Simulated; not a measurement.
# VPt3, a composed functional: a self-consistent calculation at fixed positions

Program: an electronic-structure code (development build), plane waves with its own PAW datasets. The cell matches entry 2311011 of the Crystallography Open Database, at 1.024 times its volume per atom.

## Input

Lengths are in Å, energies in eV and positions fractional. Keys for the starting density, mixing and convergence are left out.

```yaml
crystal:
  lattice:
    - [0.0, 3.891704, 0.0]
    - [3.891704, 0.0, 0.0]
    - [1.945852, 1.945852, -3.943109]
  atoms:
    - { symbol: V, position: [0.0, 0.0, 0.0], spin: 2.0 }
    - { symbol: Pt, position: [0.5, 0.5, 0.0], spin: 0.0 }
    - { symbol: Pt, position: [0.75, 0.25, 0.5], spin: 0.0 }
    - { symbol: Pt, position: [0.25, 0.75, 0.5], spin: 0.0 }
kpoints:
  mp_grid: { grid: [5, 5, 5], shift: [0, 0, 0] }
magnetization:
  spin_polarized: true
scf:
  occupations: { method: fermi_dirac }
hamiltonian:
  pseudopotentials: { kind: paw }
  xc:
    exchange: pbe
    correlation: pbe
    exx: { coeff: 0.37, omega: 0.206 }
basis:
  ecutwfc: 420
```

## Result

- Free energy: -40491.8943 eV per cell, -10122.9736 eV per atom (its zero depends on the PAW datasets)
- Energy extrapolated to zero smearing: -40491.8653 eV per cell
- Valence electrons: 67
- k-points at the start of the run: 18
- Spin: collinear
- Total spin moment of the cell: about 1.3 μB

Electrons near each atom are the smooth valence density's integral over a sphere (radii in Å: V 1.40, Pt 1.40). The spheres may overlap, only waves up to 11 Å⁻¹ are summed, and the values aren't ionic charges. The spin moments are the program's own, from other spheres that don't overlap.

| Atom | Electrons | Spin moment, μB |
|---|---|---|
| V 1 | 12.08 | 2.02 |
| Pt 2 | 17.19 | -0.36 |
| Pt 3 | 17.19 | -0.30 |
| Pt 4 | 17.19 | -0.30 |

Long-wave Fourier components of the smooth valence density, as its integral over the cell times exp(-iG·r), in electrons:

| h k l | d, Å | Re | Im |
|---|---|---|---|
| 0 0 1 | 3.943 | -3.58 | 0.00 |
| 0 1 0 | 3.490 | -3.18 | 0.00 |
| 0 1 1 | 3.490 | -3.18 | 0.00 |
| 1 0 0 | 3.490 | -3.18 | 0.00 |
| 1 0 1 | 3.490 | -3.18 | 0.00 |
| 1 1 1 | 2.752 | -2.21 | 0.00 |
| 1 -1 0 | 2.752 | -2.21 | 0.00 |
| 1 1 0 | 2.257 | 29.6 | 0.00 |
| 1 1 2 | 2.257 | 29.6 | 0.00 |
| 1 -1 1 | 2.257 | 29.6 | 0.00 |
| 1 -1 -1 | 2.257 | 29.6 | 0.00 |
| 0 1 2 | 2.178 | -1.18 | 0.00 |
| 0 1 -1 | 2.178 | -1.18 | 0.00 |
| 1 0 2 | 2.178 | -1.18 | 0.00 |

This state isn't known to be the ground state.
